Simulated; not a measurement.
# Cr4Rb6, a composed functional +U: a self-consistent calculation at fixed positions

Program: an electronic-structure code (development build), plane waves with its own PAW datasets. The cell is a known structure type with other elements put in, then strained and with its atoms displaced. It was generated, and needn't be a real material.

## Input

Lengths are in Å, energies in eV and positions fractional. Keys for the starting density, mixing and convergence are left out.

```yaml
crystal:
  lattice:
    - [4.686684, 4.634607, -0.06264]
    - [4.668553, -4.616903, 0.153814]
    - [2.382171, 0.209991, -9.069034]
  atoms:
    - { symbol: Cr, position: [0.893518, 0.32717, 0.846836] }
    - { symbol: Cr, position: [0.707148, 0.152359, 0.67865] }
    - { symbol: Cr, position: [0.105534, 0.697088, 0.149318] }
    - { symbol: Cr, position: [0.312205, 0.854183, 0.325034] }
    - { symbol: Rb, position: [0.769676, 0.66554, 0.50617] }
    - { symbol: Rb, position: [0.3584, 0.260821, 0.007309] }
    - { symbol: Rb, position: [0.240981, 0.307622, 0.491948] }
    - { symbol: Rb, position: [0.695528, 0.775072, 0.998225] }
    - { symbol: Rb, position: [0.174127, 0.856769, 0.749839] }
    - { symbol: Rb, position: [0.855829, 0.118829, 0.259101] }
kpoints:
  mp_grid: { grid: [3, 3, 2], shift: [0.5, 0.0, 0.5] }
magnetization:
  spin_polarized: false
scf:
  occupations: { method: fermi_dirac }
  lower_state_search: "off"
hamiltonian:
  pseudopotentials: { kind: paw }
  xc: { exchange: rpbe, correlation: vwn5 }
  hubbard:
    projectors: all-electron-ortho-atomic
    sites: [{ species: Cr, l: d, u: 2.8, j: 0.58 }]
basis:
  ecutwfc: 420
```

## Result

- Free energy: -33508.9913 eV per cell, -3350.8991 eV per atom (its zero depends on the PAW datasets)
- Energy extrapolated to zero smearing: -33508.8535 eV per cell
- Valence electrons: 110
- k-points at the start of the run: 9
- Spin: not polarised

Electrons near each atom are the smooth valence density's integral over a sphere (radii in Å: Cr 1.40, Rb 1.40). The spheres may overlap, only waves up to 11 Å⁻¹ are summed, and the values aren't ionic charges.

| Atom | Electrons |
|---|---|
| Cr 1 | 12.95 |
| Cr 2 | 12.96 |
| Cr 3 | 12.96 |
| Cr 4 | 12.94 |
| Rb 5 | 7.50 |
| Rb 6 | 7.50 |
| Rb 7 | 7.50 |
| Rb 8 | 7.51 |
| Rb 9 | 7.49 |
| Rb 10 | 7.50 |

Eigenvalues of the Hubbard occupation matrices (for one spin):

- Cr 1 3d: 0.01 0.05 0.61 0.93 0.97
- Cr 2 3d: 0.01 0.06 0.62 0.93 0.97
- Cr 3 3d: 0.01 0.04 0.66 0.93 0.97
- Cr 4 3d: 0.01 0.04 0.63 0.94 0.97

Long-wave Fourier components of the smooth valence density, as its integral over the cell times exp(-iG·r), in electrons:

| h k l | d, Å | Re | Im |
|---|---|---|---|
| 0 0 1 | 9.085 | 3.23 | -0.04 |
| 0 1 0 | 6.500 | 9.32 | 0.63 |
| 1 0 0 | 6.450 | 14.0 | 0.97 |
| 1 0 1 | 5.860 | -16.3 | 1.23 |
| 0 1 1 | 5.685 | 19.5 | -1.24 |
| 0 1 -1 | 4.961 | -30.8 | 3.62 |
| 1 0 -1 | 4.812 | 29.1 | 0.26 |
| 1 -1 0 | 4.622 | -24.8 | -2.07 |
| 0 0 2 | 4.542 | -9.48 | 0.53 |
| 1 1 0 | 4.536 | 9.16 | 0.73 |
| 1 1 1 | 4.524 | 2.05 | 4.52 |
| 1 -1 1 | 4.198 | -5.61 | -3.86 |
| 1 0 2 | 4.137 | -8.13 | -0.14 |
| 1 -1 -1 | 4.045 | 1.74 | 1.74 |

A later search on this cell and these settings reached a state 5.6 meV per atom lower, so the state above isn't the ground state.
